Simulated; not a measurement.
# C2OH5F, r2SCAN: a self-consistent calculation at fixed positions

Program: an electronic-structure code (development build), plane waves with its own PAW datasets. The system is an isolated atom, molecule or cluster in a periodic box.

## Input

Lengths are in Å, energies in eV and positions fractional. Keys for the starting density, mixing and convergence are left out.

```yaml
crystal:
  lattice:
    - [12.101325, 0.0, 0.0]
    - [0.0, 12.338526, 0.0]
    - [0.0, 0.0, 12.416669]
  atoms:
    - { symbol: C, position: [0.466669997, 0.4772027, 0.545476852] }
    - { symbol: O, position: [0.530267497, 0.380950372, 0.557762502] }
    - { symbol: C, position: [0.512812435, 0.551344131, 0.454480387] }
    - { symbol: H, position: [0.388417461, 0.449935549, 0.52922786] }
    - { symbol: H, position: [0.484843416, 0.515717853, 0.621447091] }
    - { symbol: H, position: [0.601090056, 0.39714134, 0.583620962] }
    - { symbol: H, position: [0.516023457, 0.498571084, 0.378552909] }
    - { symbol: H, position: [0.445850562, 0.619049628, 0.44055849] }
    - { symbol: F, position: [0.611582539, 0.584757588, 0.491214993] }
kpoints:
  mp_grid: { grid: [1, 1, 1], shift: [0.0, 0.0, 0.0] }
magnetization:
  spin_polarized: false
scf:
  occupations: { method: methfessel_paxton, width: 0.0215 }
  lower_state_search: "off"
hamiltonian:
  pseudopotentials: { kind: paw }
  xc: r2scan
basis:
  ecutwfc: 500
```

## Result

- Free energy: -1960.2438 eV per cell, -217.8049 eV per atom (its zero depends on the PAW datasets)
- Energy extrapolated to zero smearing: -1960.2438 eV per cell
- Valence electrons: 26
- k-points at the start of the run: 1
- Spin: not polarised

Electrons near each atom are the smooth valence density's integral over a sphere (radii in Å: C 1.06, O 0.95, H 0.66, F 0.96). The spheres may overlap, only waves up to 11 Å⁻¹ are summed, and the values aren't ionic charges.

| Atom | Electrons |
|---|---|
| C 1 | 4.85 |
| O 2 | 6.02 |
| C 3 | 4.82 |
| H 4 | 0.97 |
| H 5 | 0.91 |
| H 6 | 1.14 |
| H 7 | 0.82 |
| H 8 | 0.79 |
| F 9 | 6.88 |

Long-wave Fourier components of the smooth valence density, as its integral over the cell times exp(-iG·r), in electrons:

| h k l | d, Å | Re | Im |
|---|---|---|---|
| 0 0 1 | 12.417 | -23.9 | 2.03 |
| 0 1 0 | 12.338 | -22.0 | -0.03 |
| 1 0 0 | 12.101 | -23.0 | 4.76 |
| 0 1 1 | 8.752 | 22.8 | -1.71 |
| 0 1 -1 | 8.752 | 17.7 | 1.28 |
| 1 0 1 | 8.666 | 21.2 | -6.54 |
| 1 0 -1 | 8.666 | 21.1 | -2.67 |
| 1 1 0 | 8.640 | 18.1 | -3.08 |
| 1 -1 0 | 8.640 | 20.9 | -4.43 |
| 1 1 1 | 7.092 | -19.0 | 5.03 |
| 1 1 -1 | 7.092 | -13.8 | 1.39 |
| 1 -1 1 | 7.092 | -17.1 | 5.10 |
| 1 -1 -1 | 7.092 | -21.5 | 3.06 |
| 0 0 2 | 6.208 | 18.7 | -3.47 |

This state isn't known to be the ground state.
